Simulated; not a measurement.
# SiGaO6La2, r2SCAN with spin-orbit coupling: a self-consistent calculation at fixed positions

Program: an electronic-structure code (development build), plane waves with its own PAW datasets. The cell is a crystal's, with a point defect. It was generated, and needn't be a real material.

## Input

Lengths are in Å, energies in eV and positions fractional. Keys for the starting density, mixing and convergence are left out.

```yaml
crystal:
  lattice:
    - [2.798088, 1.614427, 4.512397]
    - [-2.80293, 1.624513, 4.51179]
    - [0.006313, -3.119333, 4.469355]
  atoms:
    - { symbol: Si, position: [0.00408, 0.005625, 0.996535] }
    - { symbol: Ga, position: [0.489663, 0.502019, 0.510698] }
    - { symbol: O, position: [0.802549, 0.691628, 0.24608] }
    - { symbol: O, position: [0.246897, 0.802414, 0.695565] }
    - { symbol: O, position: [0.705511, 0.243264, 0.807886] }
    - { symbol: O, position: [0.197318, 0.295477, 0.750629] }
    - { symbol: O, position: [0.7471, 0.198423, 0.303771] }
    - { symbol: O, position: [0.305039, 0.760935, 0.191173] }
    - { symbol: La, position: [0.242949, 0.25557, 0.249512] }
    - { symbol: La, position: [0.745295, 0.751634, 0.75] }
kpoints:
  mp_grid: { grid: [4, 4, 4], shift: [0.5, 0.0, 0.0] }
magnetization:
  noncollinear: true
  spin_orbit: true
scf:
  occupations: { method: fermi_dirac }
hamiltonian:
  pseudopotentials: { kind: paw_fr }
  xc: r2scan
basis:
  ecutwfc: 500
```

## Result

- Free energy: -20351.6929 eV per cell, -2035.1693 eV per atom (its zero depends on the PAW datasets)
- Energy extrapolated to zero smearing: -20351.6372 eV per cell
- Valence electrons: 75
- k-points at the start of the run: 32
- Spin: spinor wavefunctions, with every site's spin moment under 0.01 μB

Electrons near each atom are the smooth valence density's integral over a sphere (radii in Å: Si 1.40, Ga 1.40, O 0.95, La 1.40). The spheres may overlap, only waves up to 11 Å⁻¹ are summed, and the values aren't ionic charges.

| Atom | Electrons |
|---|---|
| Si 1 | 4.24 |
| Ga 2 | 12.98 |
| O 3 | 5.74 |
| O 4 | 5.77 |
| O 5 | 5.76 |
| O 6 | 5.78 |
| O 7 | 5.75 |
| O 8 | 5.76 |
| La 9 | 8.17 |
| La 10 | 8.17 |

Long-wave Fourier components of the smooth valence density, as its integral over the cell times exp(-iG·r), in electrons:

| h k l | d, Å | Re | Im |
|---|---|---|---|
| 0 1 0 | 4.560 | -8.18 | -0.08 |
| 1 0 0 | 4.548 | -8.30 | -0.59 |
| 1 1 1 | 4.497 | -8.84 | 0.09 |
| 0 0 1 | 4.446 | -8.13 | 0.72 |
| 1 0 1 | 3.910 | 9.44 | 0.13 |
| 1 1 0 | 3.910 | 9.27 | -0.44 |
| 0 1 1 | 3.901 | 9.40 | -0.18 |
| 1 -1 0 | 2.800 | 6.70 | 0.81 |
| 1 2 1 | 2.777 | 8.61 | -1.70 |
| 2 1 1 | 2.775 | 8.57 | 1.28 |
| 0 1 -1 | 2.756 | 6.91 | 0.12 |
| 1 0 -1 | 2.747 | 6.54 | 1.05 |
| 1 1 2 | 2.725 | 8.50 | 0.08 |
| 2 0 1 | 2.377 | 1.39 | -0.50 |

This state isn't known to be the ground state.
